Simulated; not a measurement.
# Ca12N4P4, a composed functional: a self-consistent calculation at fixed positions

Program: an electronic-structure code (development build), plane waves with its own PAW datasets. The cell is a slab in vacuum. It was generated, and needn't be a real material.

## Input

Lengths are in Å, energies in eV and positions fractional. Keys for the starting density, mixing and convergence are left out.

```yaml
crystal:
  lattice:
    - [4.756425, 0.0, 0.0]
    - [0.007471, 4.725896, 0.0]
    - [0.0, 0.0, 33.75793148]
  atoms:
    - { symbol: Ca, position: [0.492884, 0.498766, 0.3262244] }
    - { symbol: Ca, position: [0.526574, 0.49178, 0.46572777] }
    - { symbol: Ca, position: [0.557569, 0.488393, 0.59978926] }
    - { symbol: Ca, position: [0.543657, 0.451529, 0.7471924] }
    - { symbol: Ca, position: [0.00682, 0.484358, 0.25564836] }
    - { symbol: Ca, position: [0.032937, 0.486725, 0.39607637] }
    - { symbol: Ca, position: [0.036328, 0.48653, 0.53058237] }
    - { symbol: Ca, position: [0.047407, 0.487713, 0.67728487] }
    - { symbol: Ca, position: [0.491828, 0.01512, 0.25179268] }
    - { symbol: Ca, position: [0.519151, 0.991092, 0.39401092] }
    - { symbol: Ca, position: [0.535849, 0.98739, 0.53758094] }
    - { symbol: Ca, position: [0.540006, 0.999327, 0.68128901] }
    - { symbol: "N", position: [0.493936, 0.487579, 0.25359854] }
    - { symbol: "N", position: [0.530246, 0.491022, 0.39424533] }
    - { symbol: "N", position: [0.53754, 0.506266, 0.53472977] }
    - { symbol: "N", position: [0.532725, 0.510346, 0.67917407] }
    - { symbol: P, position: [0.012693, 0.980969, 0.31846963] }
    - { symbol: P, position: [0.013593, 0.996466, 0.46614712] }
    - { symbol: P, position: [0.047043, 0.977768, 0.60458] }
    - { symbol: P, position: [0.079124, 0.008797, 0.74820732] }
kpoints:
  mp_grid: { grid: [4, 4, 1], shift: [0.5, 0.5, 0.0] }
magnetization:
  spin_polarized: false
scf:
  occupations: { method: fermi_dirac }
  lower_state_search: "off"
hamiltonian:
  pseudopotentials: { kind: paw }
  xc: { exchange: r2scan, correlation: pbesol }
efield:
  axis: 3
  dipole_correction: true
basis:
  ecutwfc: 500
```

## Result

- Free energy: -26513.0236 eV per cell, -1325.6512 eV per atom (its zero depends on the PAW datasets)
- Energy extrapolated to zero smearing: -26512.9342 eV per cell
- Valence electrons: 160
- k-points at the start of the run: 8
- Spin: not polarised

Electrons near each atom are the smooth valence density's integral over a sphere (radii in Å: Ca 1.40, N 1.02, P 1.39). The spheres may overlap, only waves up to 11 Å⁻¹ are summed, and the values aren't ionic charges.

| Atom | Electrons |
|---|---|
| Ca 1 | 8.54 |
| Ca 2 | 8.54 |
| Ca 3 | 8.54 |
| Ca 4 | 8.42 |
| Ca 5 | 8.53 |
| Ca 6 | 8.52 |
| Ca 7 | 8.54 |
| Ca 8 | 8.52 |
| Ca 9 | 8.55 |
| Ca 10 | 8.53 |
| Ca 11 | 8.56 |
| Ca 12 | 8.54 |
| N 13 | 4.80 |
| N 14 | 4.90 |
| N 15 | 4.94 |
| N 16 | 4.85 |
| P 17 | 4.33 |
| P 18 | 4.35 |
| P 19 | 4.31 |
| P 20 | 4.23 |

Long-wave Fourier components of the smooth valence density, as its integral over the cell times exp(-iG·r), in electrons:

| h k l | d, Å | Re | Im |
|---|---|---|---|
| 0 0 1 | 33.758 | -88.6 | -5.07 |
| 0 0 2 | 16.879 | -17.5 | -1.03 |
| 0 0 3 | 11.253 | 23.3 | 3.91 |
| 0 0 4 | 8.440 | 20.4 | 4.48 |
| 0 0 5 | 6.752 | -12.7 | -2.77 |
| 0 0 6 | 5.626 | -17.5 | -19.8 |
| 0 0 7 | 4.823 | 6.77 | 34.7 |
| 1 0 0 | 4.756 | -34.1 | 3.24 |
| 0 1 0 | 4.726 | -34.0 | -4.80 |
| 1 0 1 | 4.710 | 15.5 | -2.92 |
| 1 0 -1 | 4.710 | 21.7 | -3.91 |
| 0 1 1 | 4.680 | 20.7 | 2.08 |
| 0 1 -1 | 4.680 | 19.1 | -0.81 |
| 1 0 2 | 4.578 | 6.75 | 2.88 |

This state isn't known to be the ground state.
